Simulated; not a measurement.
# Lu2As2O8, r2SCAN: a self-consistent calculation at fixed positions

Program: an electronic-structure code (development build), plane waves with its own PAW datasets. The cell is a slab in vacuum. It was generated, and needn't be a real material.

## Input

Lengths are in Å, energies in eV and positions fractional. Keys for the starting density, mixing and convergence are left out.

```yaml
crystal:
  lattice:
    - [5.873392, 0.0, 0.0]
    - [-1.486161, -5.478612, 0.0]
    - [0.0, 0.0, 21.20724158]
  atoms:
    - { symbol: Lu, position: [0.189727, 0.33152, 0.59919351] }
    - { symbol: Lu, position: [0.564674, 0.946412, 0.54664465] }
    - { symbol: As, position: [0.343867, 0.151188, 0.43863995] }
    - { symbol: As, position: [0.959785, 0.546291, 0.49220956] }
    - { symbol: O, position: [0.46239, 0.42059, 0.40080649] }
    - { symbol: O, position: [0.981018, 0.521931, 0.41608248] }
    - { symbol: O, position: [0.0836, 0.060207, 0.40272082] }
    - { symbol: O, position: [0.777078, 0.727408, 0.49540456] }
    - { symbol: O, position: [0.854127, 0.283835, 0.53102302] }
    - { symbol: O, position: [0.520908, 0.970835, 0.43884438] }
    - { symbol: O, position: [0.222198, 0.650863, 0.53018704] }
    - { symbol: O, position: [0.326419, 0.174269, 0.51646077] }
kpoints:
  mp_grid: { grid: [3, 4, 1], shift: [0.5, 0.0, 0.0] }
magnetization:
  spin_polarized: false
scf:
  occupations: { method: fermi_dirac }
  lower_state_search: "off"
hamiltonian:
  pseudopotentials: { kind: paw }
  xc: r2scan
efield:
  axis: 3
  dipole_correction: true
  amplitude: -0.183
basis:
  ecutwfc: 500
```

## Result

- Free energy: -43757.7568 eV per cell, -3646.4797 eV per atom (its zero depends on the PAW datasets)
- Energy extrapolated to zero smearing: -43757.6149 eV per cell
- Valence electrons: 128
- k-points at the start of the run: 7
- Spin: not polarised

Electrons near each atom are the smooth valence density's integral over a sphere (radii in Å: Lu 1.40, As 1.40, O 0.95). The spheres may overlap, only waves up to 11 Å⁻¹ are summed, and the values aren't ionic charges.

| Atom | Electrons |
|---|---|
| Lu 1 | 22.69 |
| Lu 2 | 22.88 |
| As 3 | 17.16 |
| As 4 | 17.12 |
| O 5 | 5.52 |
| O 6 | 5.65 |
| O 7 | 5.57 |
| O 8 | 5.78 |
| O 9 | 5.86 |
| O 10 | 5.78 |
| O 11 | 5.84 |
| O 12 | 5.92 |

Long-wave Fourier components of the smooth valence density, as its integral over the cell times exp(-iG·r), in electrons:

| h k l | d, Å | Re | Im |
|---|---|---|---|
| 0 0 1 | 21.207 | -116 | 5.62 |
| 0 0 2 | 10.604 | 85.5 | -9.20 |
| 0 0 3 | 7.069 | -46.6 | 10.3 |
| 1 0 0 | 5.668 | -4.62 | -22.1 |
| 0 1 0 | 5.479 | 2.68 | -21.5 |
| 1 0 1 | 5.476 | 9.55 | 18.3 |
| 1 0 -1 | 5.476 | 0.40 | 16.0 |
| 0 1 1 | 5.304 | 0.48 | 14.3 |
| 0 1 -1 | 5.304 | -7.74 | 19.0 |
| 0 0 4 | 5.302 | 11.5 | -9.86 |
| 1 0 2 | 4.999 | -11.7 | -5.30 |
| 1 0 -2 | 4.999 | 0.55 | -3.47 |
| 0 1 2 | 4.867 | 0.10 | -1.34 |
| 0 1 -2 | 4.867 | 11.3 | -7.18 |

This state isn't known to be the ground state.
